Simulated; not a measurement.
# Mg2Cu4O6, PBEsol: a self-consistent calculation at fixed positions

Program: an electronic-structure code (development build), plane waves with its own PAW datasets. The cell is a slab in vacuum. It was generated, and needn't be a real material.

## Input

Lengths are in Å, energies in eV and positions fractional. Keys for the starting density, mixing and convergence are left out.

```yaml
crystal:
  lattice:
    - [3.176106, 0.0, 0.0]
    - [0.23165, 8.952466, 0.0]
    - [0.0, 0.0, 16.98123]
  atoms:
    - { symbol: Mg, position: [0.622921, 0.268828, 0.180167] }
    - { symbol: Mg, position: [0.361445, 0.750388, 0.062253] }
    - { symbol: Cu, position: [0.19607, 0.088976, 0.059187] }
    - { symbol: Cu, position: [0.159732, 0.423775, 0.058736] }
    - { symbol: Cu, position: [0.806498, 0.933521, 0.179763] }
    - { symbol: Cu, position: [0.831024, 0.600076, 0.181777] }
    - { symbol: O, position: [0.539081, 0.248226, 0.063787] }
    - { symbol: O, position: [0.428179, 0.763359, 0.182223] }
    - { symbol: O, position: [0.119758, 0.104001, 0.181853] }
    - { symbol: O, position: [0.116699, 0.422041, 0.177372] }
    - { symbol: O, position: [0.8791, 0.901902, 0.063656] }
    - { symbol: O, position: [0.871384, 0.601835, 0.062844] }
kpoints:
  mp_grid: { grid: [6, 2, 1], shift: [0.5, 0.5, 0.0] }
magnetization:
  spin_polarized: false
scf:
  occupations: { method: fermi_dirac }
  lower_state_search: "off"
hamiltonian:
  pseudopotentials: { kind: paw }
  xc: pbesol
basis:
  ecutwfc: 420
```

## Result

- Free energy: -33539.8649 eV per cell, -2794.9887 eV per atom (its zero depends on the PAW datasets)
- Energy extrapolated to zero smearing: -33539.7002 eV per cell
- Valence electrons: 132
- k-points at the start of the run: 6
- Spin: not polarised

Electrons near each atom are the smooth valence density's integral over a sphere (radii in Å: Mg 1.40, Cu 1.40, O 0.95). The spheres may overlap, only waves up to 11 Å⁻¹ are summed, and the values aren't ionic charges.

| Atom | Electrons |
|---|---|
| Mg 1 | 9.46 |
| Mg 2 | 9.59 |
| Cu 3 | 18.85 |
| Cu 4 | 18.95 |
| Cu 5 | 18.90 |
| Cu 6 | 19.03 |
| O 7 | 5.63 |
| O 8 | 5.59 |
| O 9 | 5.61 |
| O 10 | 5.67 |
| O 11 | 5.62 |
| O 12 | 5.67 |

Long-wave Fourier components of the smooth valence density, as its integral over the cell times exp(-iG·r), in electrons:

| h k l | d, Å | Re | Im |
|---|---|---|---|
| 0 0 1 | 16.981 | 88.2 | -83.5 |
| 0 1 0 | 8.953 | 0.25 | 0.68 |
| 0 0 2 | 8.491 | 5.06 | -92.3 |
| 0 1 1 | 7.919 | 4.94 | -4.49 |
| 0 1 -1 | 7.919 | -5.27 | -3.34 |
| 0 1 2 | 6.161 | 0.33 | -11.8 |
| 0 1 -2 | 6.161 | -2.19 | -11.0 |
| 0 0 3 | 5.660 | -33.3 | -39.3 |
| 0 1 3 | 4.784 | -9.96 | -10.8 |
| 0 1 -3 | 4.784 | 7.63 | -11.7 |
| 0 2 0 | 4.476 | 13.9 | -2.89 |
| 0 2 1 | 4.328 | 7.36 | -10.4 |
| 0 2 -1 | 4.328 | 11.3 | 7.02 |
| 0 0 4 | 4.245 | -7.25 | -0.80 |

This state isn't known to be the ground state.
